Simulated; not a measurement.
# Re4Si4, HSE06: a self-consistent calculation at fixed positions

Program: an electronic-structure code (development build), plane waves with its own PAW datasets. The cell is strained, with displaced atoms. It was generated, and needn't be a real material.

## Input

Lengths are in Å, energies in eV and positions fractional. Keys for the starting density, mixing and convergence are left out.

```yaml
crystal:
  lattice:
    - [4.676917, -0.127138, -0.024244]
    - [-0.127138, 4.667538, 0.053814]
    - [-0.024244, 0.053814, 4.78992]
  atoms:
    - { symbol: Re, position: [0.149666, 0.141175, 0.13617] }
    - { symbol: Re, position: [0.341251, 0.857143, 0.605603] }
    - { symbol: Re, position: [0.650594, 0.377998, 0.82011] }
    - { symbol: Re, position: [0.828841, 0.605546, 0.367583] }
    - { symbol: Si, position: [0.882131, 0.818778, 0.819562] }
    - { symbol: Si, position: [0.659665, 0.178717, 0.400978] }
    - { symbol: Si, position: [0.402183, 0.691083, 0.119027] }
    - { symbol: Si, position: [0.160131, 0.329737, 0.653502] }
kpoints:
  mp_grid: { grid: [2, 2, 2], shift: [0, 0, 0] }
magnetization:
  spin_polarized: false
scf:
  occupations: { method: fermi_dirac, width: 0.0908 }
hamiltonian:
  pseudopotentials: { kind: paw }
  xc: hse06
basis:
  ecutwfc: 420
```

## Result

The hybrid ran on the mesh above. Its free energy and density were then corrected to a 4×4×4 mesh, by adding the change that a PBE run showed between the two meshes.

- Free energy: -46020.7556 eV per cell, -5752.5945 eV per atom (its zero depends on the PAW datasets)
- Valence electrons: 76
- k-points at the start of the run: 8
- Spin: not polarised

Electrons near each atom are the smooth valence density's integral over a sphere (radii in Å: Re 1.40, Si 1.40). The spheres may overlap, only waves up to 11 Å⁻¹ are summed, and the values aren't ionic charges.

| Atom | Electrons |
|---|---|
| Re 1 | 13.96 |
| Re 2 | 14.28 |
| Re 3 | 14.40 |
| Re 4 | 14.40 |
| Si 5 | 4.32 |
| Si 6 | 4.83 |
| Si 7 | 4.10 |
| Si 8 | 4.32 |

Long-wave Fourier components of the smooth valence density, as the integral over the cell of the density times exp(-iG·r), in electrons:

| h k l | d, Å | Re | Im |
|---|---|---|---|
| 0 0 1 | 4.789 | -5.04 | 1.45 |
| 1 0 0 | 4.672 | -0.94 | 0.77 |
| 0 1 0 | 4.662 | -2.95 | -0.71 |
| 1 -1 0 | 3.393 | 0.54 | -18.1 |
| 0 1 1 | 3.378 | 1.30 | -15.2 |
| 1 0 -1 | 3.360 | 3.44 | 10.9 |
| 1 0 1 | 3.329 | 0.74 | -14.0 |
| 0 1 -1 | 3.304 | 0.99 | -11.9 |
| 1 1 0 | 3.214 | 1.29 | -20.7 |
| 1 -1 -1 | 2.799 | 8.72 | 13.0 |
| 1 -1 1 | 2.739 | 11.7 | -8.07 |
| 1 1 1 | 2.680 | 2.33 | 14.4 |
| 1 1 -1 | 2.658 | 7.36 | -10.8 |
| 0 0 2 | 2.394 | -4.06 | -1.25 |

This state isn't known to be the ground state.
